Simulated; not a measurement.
# Na4HgP2, PBE: a self-consistent calculation at fixed positions

Program: an electronic-structure code (development build), plane waves with its own PAW datasets. The cell is a known structure type with other elements put in, then strained and with its atoms displaced. It was generated, and needn't be a real material.

## Input

Lengths are in Å, energies in eV and positions fractional. Keys for the starting density, mixing and convergence are left out.

```yaml
crystal:
  lattice:
    - [2.531709, 4.402021, -0.008322]
    - [-2.532091, 4.402241, -0.016498]
    - [0.013092, -2.957474, 8.062489]
  atoms:
    - { symbol: Na, position: [0.379983, 0.388887, 0.162691] }
    - { symbol: Na, position: [0.607569, 0.652549, 0.849401] }
    - { symbol: Hg, position: [0.024038, 0.961234, 0.989925] }
    - { symbol: P, position: [0.086975, 0.076402, 0.260277] }
    - { symbol: P, position: [0.918049, 0.944896, 0.750424] }
    - { symbol: Na, position: [0.21214, 0.228904, 0.622897] }
    - { symbol: Na, position: [0.785106, 0.773718, 0.365208] }
kpoints:
  mp_grid: { grid: [4, 4, 3], shift: [0.0, 0.5, 0.5] }
magnetization:
  spin_polarized: false
scf:
  occupations: { method: gaussian, width: 0.0102 }
  lower_state_search: "off"
hamiltonian:
  pseudopotentials: { kind: paw }
  xc: pbe
basis:
  ecutwfc: 420
```

## Result

- Free energy: -21270.4756 eV per cell, -3038.6394 eV per atom (its zero depends on the PAW datasets)
- Energy extrapolated to zero smearing: -21270.4756 eV per cell
- Valence electrons: 66
- k-points at the start of the run: 24
- Spin: not polarised

Electrons near each atom are the smooth valence density's integral over a sphere (radii in Å: Na 1.40, Hg 1.40, P 1.39). The spheres may overlap, only waves up to 11 Å⁻¹ are summed, and the values aren't ionic charges.

| Atom | Electrons |
|---|---|
| Na 1 | 8.26 |
| Na 2 | 8.28 |
| Hg 3 | 19.35 |
| P 4 | 4.72 |
| P 5 | 5.41 |
| Na 6 | 8.23 |
| Na 7 | 8.24 |

Long-wave Fourier components of the smooth valence density, as its integral over the cell times exp(-iG·r), in electrons:

| h k l | d, Å | Re | Im |
|---|---|---|---|
| 0 0 1 | 8.054 | 15.9 | 0.36 |
| 1 1 -1 | 4.335 | 14.3 | 0.66 |
| 1 0 0 | 4.319 | 13.2 | -2.89 |
| 0 1 0 | 4.315 | 13.2 | 4.70 |
| 0 1 -1 | 4.133 | 8.86 | 2.89 |
| 1 1 0 | 4.129 | 5.47 | 1.08 |
| 1 0 -1 | 4.125 | 7.06 | -2.69 |
| 0 0 2 | 4.027 | 2.39 | 2.74 |
| 1 1 -2 | 3.567 | 3.39 | -0.67 |
| 1 0 1 | 3.551 | 5.44 | -0.74 |
| 0 1 1 | 3.542 | 6.21 | 7.04 |
| 0 1 -2 | 3.258 | 35.5 | -0.26 |
| 1 0 -2 | 3.249 | 34.3 | -3.31 |
| 1 1 1 | 3.245 | 33.5 | 1.46 |

This state isn't known to be the ground state.
